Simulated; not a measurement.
# Al3Nd2B2, a composed functional: a self-consistent calculation at fixed positions

Program: an electronic-structure code (development build), plane waves with its own PAW datasets. The cell is a known structure type with other elements put in, at an estimated volume. It was generated, and needn't be a real material.

## Input

Lengths are in Å, energies in eV and positions fractional. Keys for the starting density, mixing and convergence are left out.

```yaml
crystal:
  lattice:
    - [0.0, 3.921238, 0.0]
    - [4.921662, -1.960619, 0.0]
    - [1.187024, 0.0, -6.301451]
  atoms:
    - { symbol: Al, position: [0.3052, 0.6104, 0.8659] }
    - { symbol: Al, position: [0.6948, 0.3896, 0.1341] }
    - { symbol: Nd, position: [0.61937, 0.23874, 0.67742] }
    - { symbol: Nd, position: [0.38063, 0.76126, 0.32258] }
    - { symbol: B, position: [0.0936, 0.1872, 0.3617] }
    - { symbol: B, position: [0.9064, 0.8128, 0.6383] }
    - { symbol: Al, position: [0.0, 0.0, 0.0] }
kpoints:
  mp_grid: { grid: [5, 4, 3], shift: [0.0, 0.0, 0.5] }
magnetization:
  spin_polarized: false
scf:
  occupations: { method: fermi_dirac }
  lower_state_search: standard
hamiltonian:
  pseudopotentials: { kind: paw }
  xc: { exchange: r2scan, correlation: pbe }
basis:
  ecutwfc: 500
```

## Result

- Free energy: -16618.0977 eV per cell, -2374.0140 eV per atom (its zero depends on the PAW datasets)
- Energy extrapolated to zero smearing: -16617.7774 eV per cell
- Valence electrons: 43
- k-points at the start of the run: 31
- Spin: not polarised

Electrons near each atom are the smooth valence density's integral over a sphere (radii in Å: Al 1.40, Nd 1.40, B 1.15). The spheres may overlap, only waves up to 11 Å⁻¹ are summed, and the values aren't ionic charges.

| Atom | Electrons |
|---|---|
| Al 1 | 2.14 |
| Al 2 | 2.14 |
| Nd 3 | 11.62 |
| Nd 4 | 11.62 |
| B 5 | 2.48 |
| B 6 | 2.48 |
| Al 7 | 2.13 |

Long-wave Fourier components of the smooth valence density, as its integral over the cell times exp(-iG·r), in electrons:

| h k l | d, Å | Re | Im |
|---|---|---|---|
| 0 0 1 | 6.301 | -8.42 | 0.00 |
| 0 1 0 | 4.837 | 2.30 | 0.00 |
| 0 1 1 | 4.234 | 10.8 | 0.00 |
| 1 0 0 | 3.634 | -8.49 | 0.00 |
| 1 -1 0 | 3.634 | -8.49 | 0.00 |
| 0 1 -1 | 3.534 | -12.2 | 0.00 |
| 1 0 1 | 3.247 | -5.89 | 0.00 |
| 1 -1 -1 | 3.247 | -5.89 | 0.00 |
| 0 0 2 | 3.151 | -8.56 | 0.00 |
| 1 0 -1 | 3.057 | 11.6 | 0.00 |
| 1 -1 1 | 3.057 | 11.6 | 0.00 |
| 0 1 2 | 2.897 | -8.03 | 0.00 |
| 1 1 0 | 2.490 | 6.03 | 0.00 |
| 1 -2 0 | 2.490 | 6.04 | 0.00 |

This state isn't known to be the ground state.
